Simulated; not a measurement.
# Ce2Sn6, r2SCAN: a self-consistent calculation at fixed positions

Program: an electronic-structure code (development build), plane waves with its own PAW datasets. The cell matches entry 5910151 of the Crystallography Open Database, at 0.985 times its volume per atom.

## Input

Lengths are in Å, energies in eV and positions fractional. Keys for the starting density, mixing and convergence are left out.

```yaml
crystal:
  lattice:
    - [4.6866463, 0.0, 4.6866463]
    - [0.0, 4.6866463, 0.0]
    - [4.6866463, 0.0, -4.6866463]
  atoms:
    - { symbol: Ce, position: [0.0, 0.0, 0.0], spin: 1.0 }
    - { symbol: Ce, position: [0.5, 0.0, 0.5], spin: 1.0 }
    - { symbol: Sn, position: [0.25, 0.5, 0.75], spin: 0.0 }
    - { symbol: Sn, position: [0.75, 0.5, 0.25], spin: 0.0 }
    - { symbol: Sn, position: [0.0, 0.0, 0.5], spin: 0.0 }
    - { symbol: Sn, position: [0.5, 0.0, 0.0], spin: 0.0 }
    - { symbol: Sn, position: [0.25, 0.5, 0.25], spin: 0.0 }
    - { symbol: Sn, position: [0.75, 0.5, 0.75], spin: 0.0 }
kpoints:
  mp_grid: { grid: [3, 4, 3], shift: [0.5, 0.5, 0.5] }
magnetization:
  spin_polarized: true
scf:
  occupations: { method: fermi_dirac, width: 0.0101 }
hamiltonian:
  pseudopotentials: { kind: paw }
  xc: r2scan
basis:
  ecutwfc: 500
```

## Result

- Free energy: -49415.3558 eV per cell, -6176.9195 eV per atom (its zero depends on the PAW datasets)
- Energy extrapolated to zero smearing: -49415.3542 eV per cell
- Valence electrons: 108
- k-points at the start of the run: 6
- Spin: collinear
- Total spin moment of the cell: about 2.9 μB

Electrons near each atom are the smooth valence density's integral over a sphere (radii in Å: Ce 1.40, Sn 1.40). The spheres may overlap, only waves up to 11 Å⁻¹ are summed, and the values aren't ionic charges. The spin moments are the program's own, from other spheres that don't overlap.

| Atom | Electrons | Spin moment, μB |
|---|---|---|
| Ce 1 | 9.38 | 1.02 |
| Ce 2 | 9.38 | 1.02 |
| Sn 3 | 12.26 | 0.07 |
| Sn 4 | 12.26 | 0.07 |
| Sn 5 | 12.26 | 0.07 |
| Sn 6 | 12.26 | 0.07 |
| Sn 7 | 12.26 | 0.07 |
| Sn 8 | 12.26 | 0.07 |

Long-wave Fourier components of the smooth valence density, as its integral over the cell times exp(-iG·r), in electrons:

| h k l | d, Å | Re | Im |
|---|---|---|---|
| 0 1 0 | 4.687 | -6.11 | 0.00 |
| 1 0 1 | 4.687 | -6.14 | 0.00 |
| 1 0 -1 | 4.687 | -6.14 | 0.00 |
| 0 0 2 | 3.314 | -7.19 | 0.00 |
| 1 1 1 | 3.314 | -7.18 | 0.00 |
| 1 1 -1 | 3.314 | -7.18 | 0.00 |
| 1 -1 1 | 3.314 | -7.18 | 0.00 |
| 1 -1 -1 | 3.314 | -7.18 | 0.00 |
| 2 0 0 | 3.314 | -7.19 | 0.00 |
| 0 1 2 | 2.706 | 51.9 | 0.00 |
| 0 1 -2 | 2.706 | 51.9 | 0.00 |
| 2 1 0 | 2.706 | 51.9 | 0.00 |
| 2 -1 0 | 2.706 | 51.9 | 0.00 |
| 0 2 0 | 2.343 | 43.3 | 0.00 |

This state isn't known to be the ground state. An open f shell has many self-consistent states, and a run often ends in a higher one.
